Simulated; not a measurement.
# Si6Ge2, r2SCAN: a self-consistent calculation at fixed positions

Program: an electronic-structure code (development build), plane waves with its own PAW datasets. The cell is disordered. It was generated, and needn't be a real material.

## Input

Lengths are in Å, energies in eV and positions fractional. Keys for the starting density, mixing and convergence are left out.

```yaml
crystal:
  lattice:
    - [5.099275, -0.189642, 0.055635]
    - [-0.352151, 4.676151, 0.07496]
    - [0.070643, -0.047192, 5.021174]
  atoms:
    - { symbol: Si, position: [0.48202, 0.112105, 0.830164] }
    - { symbol: Si, position: [0.112163, 0.149157, 0.160294] }
    - { symbol: Si, position: [0.518542, 0.980665, 0.331934] }
    - { symbol: Si, position: [0.776297, 0.717891, 0.800367] }
    - { symbol: Si, position: [0.454125, 0.472003, 0.47392] }
    - { symbol: Si, position: [0.036981, 0.672807, 0.378655] }
    - { symbol: Ge, position: [0.979902, 0.210111, 0.646364] }
    - { symbol: Ge, position: [0.240088, 0.616861, 0.911475] }
kpoints:
  mp_grid: { grid: [4, 4, 4], shift: [0.5, 0.5, 0.5] }
magnetization:
  spin_polarized: false
scf:
  occupations: { method: fermi_dirac }
  lower_state_search: "off"
hamiltonian:
  pseudopotentials: { kind: paw }
  xc: r2scan
basis:
  ecutwfc: 500
```

## Result

- Free energy: -12433.3847 eV per cell, -1554.1731 eV per atom (its zero depends on the PAW datasets)
- Energy extrapolated to zero smearing: -12433.3329 eV per cell
- Valence electrons: 52
- k-points at the start of the run: 32
- Spin: not polarised

Electrons near each atom are the smooth valence density's integral over a sphere (radii in Å: Si 1.40, Ge 1.40). The spheres may overlap, only waves up to 11 Å⁻¹ are summed, and the values aren't ionic charges.

| Atom | Electrons |
|---|---|
| Si 1 | 3.60 |
| Si 2 | 3.58 |
| Si 3 | 3.44 |
| Si 4 | 3.46 |
| Si 5 | 3.67 |
| Si 6 | 3.53 |
| Ge 7 | 13.22 |
| Ge 8 | 13.27 |

Long-wave Fourier components of the smooth valence density, as its integral over the cell times exp(-iG·r), in electrons:

| h k l | d, Å | Re | Im |
|---|---|---|---|
| 1 0 0 | 5.069 | 9.96 | -10.9 |
| 0 0 1 | 5.020 | 0.70 | 13.9 |
| 0 1 0 | 4.660 | -4.14 | -2.66 |
| 1 -1 0 | 3.640 | -5.34 | 15.9 |
| 1 0 1 | 3.615 | -2.57 | -2.23 |
| 1 0 -1 | 3.521 | -6.80 | -16.3 |
| 0 1 1 | 3.430 | -2.17 | 7.94 |
| 0 1 -1 | 3.401 | -9.70 | 13.1 |
| 1 1 0 | 3.254 | 7.05 | -0.26 |
| 1 -1 1 | 2.964 | -16.4 | -2.17 |
| 1 -1 -1 | 2.930 | 4.12 | 1.99 |
| 1 1 1 | 2.759 | 4.58 | 15.3 |
| 1 1 -1 | 2.703 | -0.46 | 5.03 |
| 2 0 0 | 2.535 | 1.39 | 0.82 |

This state isn't known to be the ground state.
